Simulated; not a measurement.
# H8N4Li4, RPBE: a self-consistent calculation at fixed positions

Program: an electronic-structure code (development build), plane waves with its own PAW datasets. The cell is strained, with displaced atoms. It was generated, and needn't be a real material.

## Input

Lengths are in Å, energies in eV and positions fractional. Keys for the starting density, mixing and convergence are left out.

```yaml
crystal:
  lattice:
    - [-0.014869, 5.058018, 0.013725]
    - [5.028701, -0.014869, 0.003238]
    - [2.503612, 2.507569, -5.116311]
  atoms:
    - { symbol: H, position: [0.504371, 0.511252, 0.753988] }
    - { symbol: H, position: [0.49827, 0.239867, 0.24938] }
    - { symbol: H, position: [0.753726, 0.700695, 0.772782] }
    - { symbol: H, position: [0.290108, 0.501451, 0.230547] }
    - { symbol: "N", position: [0.376558, 0.354895, 0.75958] }
    - { symbol: "N", position: [0.693758, 0.133202, 0.220197] }
    - { symbol: "N", position: [0.892793, 0.879326, 0.753942] }
    - { symbol: "N", position: [0.12629, 0.631273, 0.225669] }
    - { symbol: Li, position: [0.981874, 0.001011, 0.993131] }
    - { symbol: Li, position: [0.74811, 0.252731, 0.486489] }
    - { symbol: Li, position: [0.498907, 0.006453, 0.007599] }
    - { symbol: Li, position: [0.970815, 0.48693, 0.013514] }
    - { symbol: H, position: [0.310191, 0.419923, 0.613307] }
    - { symbol: H, position: [0.619712, 0.95535, 0.353688] }
    - { symbol: H, position: [0.070823, 0.952881, 0.623171] }
    - { symbol: H, position: [0.045958, 0.666591, 0.394636] }
kpoints:
  mp_grid: { grid: [4, 4, 4], shift: [0.0, 0.5, 0.0] }
magnetization:
  spin_polarized: false
scf:
  occupations: { method: fermi_dirac }
  lower_state_search: "off"
hamiltonian:
  pseudopotentials: { kind: paw }
  xc: rpbe
basis:
  ecutwfc: 420
```

## Result

- Free energy: -2497.5605 eV per cell, -156.0975 eV per atom (its zero depends on the PAW datasets)
- Energy extrapolated to zero smearing: -2497.5605 eV per cell
- Valence electrons: 40
- k-points at the start of the run: 32
- Spin: not polarised

Electrons near each atom are the smooth valence density's integral over a sphere (radii in Å: H 0.66, N 1.02, Li 1.40). The spheres may overlap, only waves up to 11 Å⁻¹ are summed, and the values aren't ionic charges.

| Atom | Electrons |
|---|---|
| H 1 | 1.02 |
| H 2 | 0.83 |
| H 3 | 0.88 |
| H 4 | 0.91 |
| N 5 | 5.29 |
| N 6 | 5.40 |
| N 7 | 5.37 |
| N 8 | 5.19 |
| Li 9 | 3.43 |
| Li 10 | 3.04 |
| Li 11 | 3.02 |
| Li 12 | 3.43 |
| H 13 | 0.95 |
| H 14 | 1.27 |
| H 15 | 1.27 |
| H 16 | 0.91 |

Long-wave Fourier components of the smooth valence density, as its integral over the cell times exp(-iG·r), in electrons:

| h k l | d, Å | Re | Im |
|---|---|---|---|
| 0 0 1 | 5.125 | 4.83 | -0.29 |
| 1 0 0 | 4.545 | 3.13 | 2.98 |
| 1 0 1 | 4.526 | 2.87 | -1.70 |
| 0 1 0 | 4.517 | 1.55 | -2.41 |
| 0 1 1 | 4.512 | 1.50 | 1.60 |
| 1 -1 0 | 3.577 | -2.56 | 0.30 |
| 1 1 1 | 3.556 | -2.73 | -0.55 |
| 1 -1 -1 | 2.937 | -3.14 | -16.0 |
| 1 -1 1 | 2.929 | 1.38 | 16.4 |
| 1 1 0 | 2.928 | 1.96 | 15.6 |
| 1 1 2 | 2.915 | -0.38 | -15.1 |
| 1 0 -1 | 2.838 | 0.79 | -0.19 |
| 0 1 -1 | 2.828 | 2.32 | 0.88 |
| 0 1 2 | 2.824 | 1.91 | -1.38 |

This state isn't known to be the ground state.
